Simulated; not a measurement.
# Ca4Nb8, a composed functional: a self-consistent calculation at fixed positions

Program: an electronic-structure code (development build), plane waves with its own PAW datasets. The cell is a known structure type with other elements put in, at an estimated volume. It was generated, and needn't be a real material.

## Input

Lengths are in Å, energies in eV and positions fractional. Keys for the starting density, mixing and convergence are left out.

```yaml
crystal:
  lattice:
    - [3.17398705, 5.49750222, 0.0]
    - [-3.17398705, 5.49750222, 0.0]
    - [0.0, 0.0, 10.29790715]
  atoms:
    - { symbol: Ca, position: [0.3333, 0.3334, 0.0619] }
    - { symbol: Ca, position: [0.6666, 0.6667, 0.5619] }
    - { symbol: Ca, position: [0.3333, 0.3334, 0.4381] }
    - { symbol: Ca, position: [0.6667, 0.6667, 0.9381] }
    - { symbol: Nb, position: [0.0, 0.0, 0.0] }
    - { symbol: Nb, position: [0.0, 0.0, 0.5] }
    - { symbol: Nb, position: [0.83129, 0.83129, 0.25] }
    - { symbol: Nb, position: [0.16871, 0.66258, 0.75] }
    - { symbol: Nb, position: [0.33742, 0.83129, 0.25] }
    - { symbol: Nb, position: [0.16871, 0.16871, 0.75] }
    - { symbol: Nb, position: [0.83129, 0.33742, 0.25] }
    - { symbol: Nb, position: [0.66258, 0.16871, 0.75] }
kpoints:
  mp_grid: { grid: [4, 4, 2], shift: [0.0, 0.0, 0.0] }
magnetization:
  spin_polarized: false
scf:
  occupations: { method: fermi_dirac }
  lower_state_search: "off"
hamiltonian:
  pseudopotentials: { kind: paw }
  xc: { exchange: { rpw86: 0.8, b88: 0.2 }, correlation: lda }
basis:
  ecutwfc: 420
```

## Result

- Free energy: -44473.6013 eV per cell, -3706.1334 eV per atom (its zero depends on the PAW datasets)
- Energy extrapolated to zero smearing: -44473.1798 eV per cell
- Valence electrons: 144
- k-points at the start of the run: 14
- Spin: not polarised

Electrons near each atom are the smooth valence density's integral over a sphere (radii in Å: Ca 1.40, Nb 1.40). The spheres may overlap, only waves up to 11 Å⁻¹ are summed, and the values aren't ionic charges.

| Atom | Electrons |
|---|---|
| Ca 1 | 8.37 |
| Ca 2 | 8.37 |
| Ca 3 | 8.37 |
| Ca 4 | 8.37 |
| Nb 5 | 11.07 |
| Nb 6 | 11.07 |
| Nb 7 | 11.07 |
| Nb 8 | 11.07 |
| Nb 9 | 11.07 |
| Nb 10 | 11.07 |
| Nb 11 | 11.07 |
| Nb 12 | 11.07 |

Long-wave Fourier components of the smooth valence density, as its integral over the cell times exp(-iG·r), in electrons:

| h k l | d, Å | Re | Im |
|---|---|---|---|
| 0 1 0 | 5.497 | 14.6 | 0.01 |
| 1 1 0 | 5.497 | 14.6 | 0.00 |
| 1 0 0 | 5.497 | 14.6 | 0.00 |
| 0 0 2 | 5.149 | -18.6 | 0.00 |
| 0 1 1 | 4.850 | 7.71 | 0.00 |
| 0 1 -1 | 4.850 | -7.71 | 0.00 |
| 1 1 1 | 4.850 | -7.71 | 0.00 |
| 1 1 -1 | 4.850 | 7.70 | 0.00 |
| 1 0 1 | 4.850 | 7.71 | 0.00 |
| 1 0 -1 | 4.850 | -7.70 | 0.00 |
| 0 1 2 | 3.758 | -0.28 | 0.00 |
| 0 1 -2 | 3.758 | -0.28 | 0.00 |
| 1 1 2 | 3.758 | -0.28 | 0.00 |
| 1 1 -2 | 3.758 | -0.27 | 0.00 |

This state isn't known to be the ground state.
